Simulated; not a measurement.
# Br6Ti2Cs2, HSE06: a self-consistent calculation at fixed positions

Program: an electronic-structure code (development build), plane waves with its own PAW datasets. The cell is strained, with displaced atoms. It was generated, and needn't be a real material.

## Input

Lengths are in Å, energies in eV and positions fractional. Keys for the starting density, mixing and convergence are left out.

```yaml
crystal:
  lattice:
    - [3.966369, 6.667649, -0.010663]
    - [-3.793441, 6.567809, -0.044343]
    - [0.027965, -0.026369, 6.203395]
  atoms:
    - { symbol: Br, position: [0.166611, 0.111902, 0.246748] }
    - { symbol: Br, position: [0.879847, 0.263094, 0.748145] }
    - { symbol: Br, position: [0.700381, 0.14747, 0.298546] }
    - { symbol: Br, position: [0.823651, 0.849549, 0.753925] }
    - { symbol: Br, position: [0.178179, 0.63793, 0.269697] }
    - { symbol: Br, position: [0.332872, 0.816666, 0.731143] }
    - { symbol: Ti, position: [0.020158, 0.908228, 0.992097] }
    - { symbol: Ti, position: [0.987185, 0.99516, 0.519702] }
    - { symbol: Cs, position: [0.314076, 0.339689, 0.753668] }
    - { symbol: Cs, position: [0.666019, 0.683701, 0.260271] }
kpoints:
  mp_grid: { grid: [2, 2, 2], shift: [0, 0, 0] }
magnetization:
  spin_polarized: false
scf:
  occupations: { method: fermi_dirac, width: 0.0184 }
hamiltonian:
  pseudopotentials: { kind: paw }
  xc: hse06
basis:
  ecutwfc: 420
```

## Result

The hybrid ran on the mesh above. Its free energy and density were then corrected to a 3×3×3 mesh, by adding the change that a PBE run showed between the two meshes.

- Free energy: -33072.5037 eV per cell, -3307.2504 eV per atom (its zero depends on the PAW datasets)
- Valence electrons: 84
- k-points at the start of the run: 8
- Spin: not polarised

Electrons near each atom are the smooth valence density's integral over a sphere (radii in Å: Br 1.40, Ti 1.40, Cs 1.40). The spheres may overlap, only waves up to 11 Å⁻¹ are summed, and the values aren't ionic charges.

| Atom | Electrons |
|---|---|
| Br 1 | 6.17 |
| Br 2 | 6.29 |
| Br 3 | 6.22 |
| Br 4 | 6.31 |
| Br 5 | 6.18 |
| Br 6 | 6.16 |
| Ti 7 | 10.95 |
| Ti 8 | 11.16 |
| Cs 9 | 6.69 |
| Cs 10 | 6.68 |

Long-wave Fourier components of the smooth valence density, as the integral over the cell of the density times exp(-iG·r), in electrons:

| h k l | d, Å | Re | Im |
|---|---|---|---|
| 1 0 0 | 6.769 | 22.6 | -1.57 |
| 0 1 0 | 6.618 | 22.6 | 6.78 |
| 1 1 0 | 6.616 | 21.2 | 6.05 |
| 0 0 1 | 6.203 | -3.10 | 2.08 |
| 1 0 1 | 4.581 | 2.82 | -0.34 |
| 1 0 -1 | 4.566 | -1.23 | -5.14 |
| 0 1 -1 | 4.553 | -4.23 | 2.85 |
| 1 1 -1 | 4.545 | 0.13 | 0.60 |
| 1 1 1 | 4.506 | -4.31 | 3.86 |
| 0 1 1 | 4.499 | 0.38 | 6.54 |
| 1 -1 0 | 3.879 | 16.9 | 1.01 |
| 2 1 0 | 3.878 | 17.5 | 3.78 |
| 1 2 0 | 3.792 | 15.0 | 3.28 |
| 2 0 0 | 3.385 | 0.72 | 0.29 |

This state isn't known to be the ground state.
